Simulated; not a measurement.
# AgNO2, a composed functional: a self-consistent calculation at fixed positions

Program: an electronic-structure code (development build), plane waves with its own PAW datasets. The cell matches entry 1010262 of the Crystallography Open Database, at 1.024 times its volume per atom.

## Input

Lengths are in Å, energies in eV and positions fractional. Keys for the starting density, mixing and convergence are left out.

```yaml
crystal:
  lattice:
    - [-1.76648054, 3.09449088, 2.60058191]
    - [1.76648054, -3.09449088, 2.60058191]
    - [1.76648054, 3.09449088, -2.60058191]
  atoms:
    - { symbol: Ag, position: [0.0, 0.0, 0.0] }
    - { symbol: "N", position: [0.4, 0.4, 0.0] }
    - { symbol: O, position: [0.667, 0.5, 0.167] }
    - { symbol: O, position: [0.333, 0.5, 0.833] }
kpoints:
  mp_grid: { grid: [5, 6, 6], shift: [0.0, 0.0, 0.0] }
magnetization:
  spin_polarized: false
scf:
  occupations: { method: fermi_dirac }
  lower_state_search: "off"
hamiltonian:
  pseudopotentials: { kind: paw }
  xc: { exchange: { slater: 0.18, b88: 0.82 }, correlation: pbe }
basis:
  ecutwfc: 420
```

## Result

- Free energy: -9077.9004 eV per cell, -2269.4751 eV per atom (its zero depends on the PAW datasets)
- Energy extrapolated to zero smearing: -9077.9003 eV per cell
- Valence electrons: 36
- k-points at the start of the run: 92
- Spin: not polarised

Electrons near each atom are the smooth valence density's integral over a sphere (radii in Å: Ag 1.40, N 1.02, O 0.95). The spheres may overlap, only waves up to 11 Å⁻¹ are summed, and the values aren't ionic charges.

| Atom | Electrons |
|---|---|
| Ag 1 | 17.96 |
| N 2 | 6.87 |
| O 3 | 6.16 |
| O 4 | 6.16 |

Long-wave Fourier components of the smooth valence density, as its integral over the cell times exp(-iG·r), in electrons:

| h k l | d, Å | Re | Im |
|---|---|---|---|
| 0 1 -1 | 3.982 | 6.95 | -2.25 |
| 1 0 0 | 3.982 | 6.95 | -2.25 |
| 1 -1 1 | 3.095 | 11.5 | 0.00 |
| 0 0 1 | 3.068 | 20.5 | 0.00 |
| 1 -1 0 | 3.068 | 20.5 | 0.00 |
| 0 1 0 | 2.922 | 1.39 | -1.86 |
| 1 0 -1 | 2.922 | 1.39 | -1.86 |
| 1 1 -1 | 2.601 | 19.8 | 2.49 |
| 0 1 -2 | 2.125 | 10.8 | -1.32 |
| 1 0 1 | 2.125 | 10.8 | -1.32 |
| 1 -2 1 | 2.125 | 10.8 | 1.32 |
| 2 -1 0 | 2.125 | 10.8 | -1.32 |
| 0 2 -2 | 1.991 | 5.85 | 1.72 |
| 2 0 0 | 1.991 | 5.85 | 1.72 |

This state isn't known to be the ground state.
